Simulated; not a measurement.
# Si6Cr10, PBE: a self-consistent calculation at fixed positions

Program: an electronic-structure code (development build), plane waves with its own PAW datasets. The cell is a known structure type with other elements put in, then strained and with its atoms displaced. It was generated, and needn't be a real material.

## Input

Lengths are in Å, energies in eV and positions fractional. Keys for the starting density, mixing and convergence are left out.

```yaml
crystal:
  lattice:
    - [6.877219, -0.000483, -0.00118]
    - [-3.439027, 5.962617, 0.001284]
    - [-0.000884, 0.0006, 5.153896]
  atoms:
    - { symbol: Si, position: [0.606577, 0.996797, 0.239202] }
    - { symbol: Si, position: [0.616002, 0.614887, 0.784565] }
    - { symbol: Si, position: [0.040835, 0.63077, 0.241198] }
    - { symbol: Si, position: [0.399005, 0.998763, 0.735116] }
    - { symbol: Si, position: [0.361808, 0.390239, 0.279426] }
    - { symbol: Si, position: [0.005156, 0.390188, 0.723927] }
    - { symbol: Cr, position: [0.252466, 0.019675, 0.219414] }
    - { symbol: Cr, position: [0.22642, 0.240253, 0.725996] }
    - { symbol: Cr, position: [0.000338, 0.225131, 0.244014] }
    - { symbol: Cr, position: [0.730126, 0.990147, 0.751334] }
    - { symbol: Cr, position: [0.787199, 0.775194, 0.25165] }
    - { symbol: Cr, position: [0.973177, 0.745386, 0.732772] }
    - { symbol: Cr, position: [0.668024, 0.316815, 0.002919] }
    - { symbol: Cr, position: [0.320709, 0.644587, 0.490609] }
    - { symbol: Cr, position: [0.304885, 0.652329, 0.986114] }
    - { symbol: Cr, position: [0.672786, 0.351892, 0.509595] }
kpoints:
  mp_grid: { grid: [3, 3, 4], shift: [0.0, 0.5, 0.0] }
magnetization:
  spin_polarized: false
scf:
  occupations: { method: fermi_dirac }
  lower_state_search: "off"
hamiltonian:
  pseudopotentials: { kind: paw }
  xc: pbe
basis:
  ecutwfc: 420
```

## Result

- Free energy: -37592.0258 eV per cell, -2349.5016 eV per atom (its zero depends on the PAW datasets)
- Energy extrapolated to zero smearing: -37591.6371 eV per cell
- Valence electrons: 164
- k-points at the start of the run: 19
- Spin: not polarised

Electrons near each atom are the smooth valence density's integral over a sphere (radii in Å: Si 1.40, Cr 1.40). The spheres may overlap, only waves up to 11 Å⁻¹ are summed, and the values aren't ionic charges.

| Atom | Electrons |
|---|---|
| Si 1 | 3.83 |
| Si 2 | 3.97 |
| Si 3 | 4.03 |
| Si 4 | 3.82 |
| Si 5 | 4.12 |
| Si 6 | 4.05 |
| Cr 7 | 13.56 |
| Cr 8 | 13.51 |
| Cr 9 | 13.62 |
| Cr 10 | 13.60 |
| Cr 11 | 13.38 |
| Cr 12 | 13.52 |
| Cr 13 | 13.68 |
| Cr 14 | 14.05 |
| Cr 15 | 13.95 |
| Cr 16 | 13.68 |

Long-wave Fourier components of the smooth valence density, as the integral over the cell of the density times exp(-iG·r), in electrons:

| h k l | d, Å | Re | Im |
|---|---|---|---|
| 0 1 0 | 5.962 | -1.08 | -1.68 |
| 1 -1 0 | 5.958 | 0.16 | 1.29 |
| 1 0 0 | 5.957 | 3.32 | -0.42 |
| 0 0 1 | 5.154 | -0.66 | 0.83 |
| 0 1 1 | 3.900 | 2.95 | -3.86 |
| 0 1 -1 | 3.899 | 6.60 | 2.94 |
| 1 -1 -1 | 3.899 | -3.41 | 1.97 |
| 1 0 -1 | 3.898 | 2.48 | 2.30 |
| 1 0 1 | 3.897 | -3.69 | -3.29 |
| 1 -1 1 | 3.897 | -5.74 | -2.97 |
| 1 -2 0 | 3.442 | 19.1 | -0.05 |
| 1 1 0 | 3.441 | 12.8 | 6.53 |
| 2 -1 0 | 3.439 | 27.0 | -0.37 |
| 0 2 0 | 2.981 | -29.9 | -4.84 |

This state isn't known to be the ground state. Spin polarisation was switched off, and a magnetic state may lie much lower.
